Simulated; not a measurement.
# LaNiO3, a composed functional: a self-consistent calculation at fixed positions

Program: an electronic-structure code (development build), plane waves with its own PAW datasets. The cell is a known structure type with other elements put in, at an estimated volume. It was generated, and needn't be a real material.

## Input

Lengths are in Å, energies in eV and positions fractional. Keys for the starting density, mixing and convergence are left out.

```yaml
crystal:
  lattice:
    - [3.72087078, 0.0, 0.0]
    - [0.0, 3.72087078, 0.0]
    - [0.0, 0.0, 3.72087078]
  atoms:
    - { symbol: La, position: [0.0, 0.0, 0.0], spin: 0.0 }
    - { symbol: Ni, position: [0.5, 0.5, 0.5], spin: 2.0 }
    - { symbol: O, position: [0.0, 0.5, 0.5], spin: 0.0 }
    - { symbol: O, position: [0.5, 0.0, 0.5], spin: 0.0 }
    - { symbol: O, position: [0.5, 0.5, 0.0], spin: 0.0 }
kpoints:
  mp_grid: { grid: [5, 5, 5], shift: [0, 0, 0] }
magnetization:
  spin_polarized: true
scf:
  occupations: { method: fermi_dirac }
hamiltonian:
  pseudopotentials: { kind: paw }
  xc: { preset: r2scan0, exx: 0.204 }
basis:
  ecutwfc: 500
```

## Result

- Free energy: -13816.9205 eV per cell, -2763.3841 eV per atom (its zero depends on the PAW datasets)
- Energy extrapolated to zero smearing: -13816.9167 eV per cell
- Valence electrons: 47
- k-points at the start of the run: 10
- Spin: collinear
- Total spin moment of the cell: about 1.0 μB

Electrons near each atom are the smooth valence density's integral over a sphere (radii in Å: La 1.40, Ni 1.38, O 0.95). The spheres may overlap, only waves up to 11 Å⁻¹ are summed, and the values aren't ionic charges. The spin moments are the program's own, from other spheres that don't overlap.

| Atom | Electrons | Spin moment, μB |
|---|---|---|
| La 1 | 8.18 | 0.00 |
| Ni 2 | 19.31 | 1.14 |
| O 3 | 5.84 | -0.06 |
| O 4 | 5.84 | -0.06 |
| O 5 | 5.84 | -0.06 |

Long-wave Fourier components of the smooth valence density, as its integral over the cell times exp(-iG·r), in electrons:

| h k l | d, Å | Re | Im |
|---|---|---|---|
| 0 0 1 | 3.721 | -14.2 | 0.00 |
| 0 1 0 | 3.721 | -14.2 | 0.00 |
| 1 0 0 | 3.721 | -14.2 | 0.00 |
| 0 1 1 | 2.631 | 11.5 | 0.00 |
| 0 1 -1 | 2.631 | 11.5 | 0.00 |
| 1 0 1 | 2.631 | 11.5 | 0.00 |
| 1 0 -1 | 2.631 | 11.5 | 0.00 |
| 1 1 0 | 2.631 | 11.5 | 0.00 |
| 1 -1 0 | 2.631 | 11.5 | 0.00 |
| 1 1 1 | 2.148 | 0.90 | 0.00 |
| 1 1 -1 | 2.148 | 0.90 | 0.00 |
| 1 -1 1 | 2.148 | 0.90 | 0.00 |
| 1 -1 -1 | 2.148 | 0.90 | 0.00 |
| 0 0 2 | 1.860 | 19.0 | 0.00 |

This state isn't known to be the ground state.
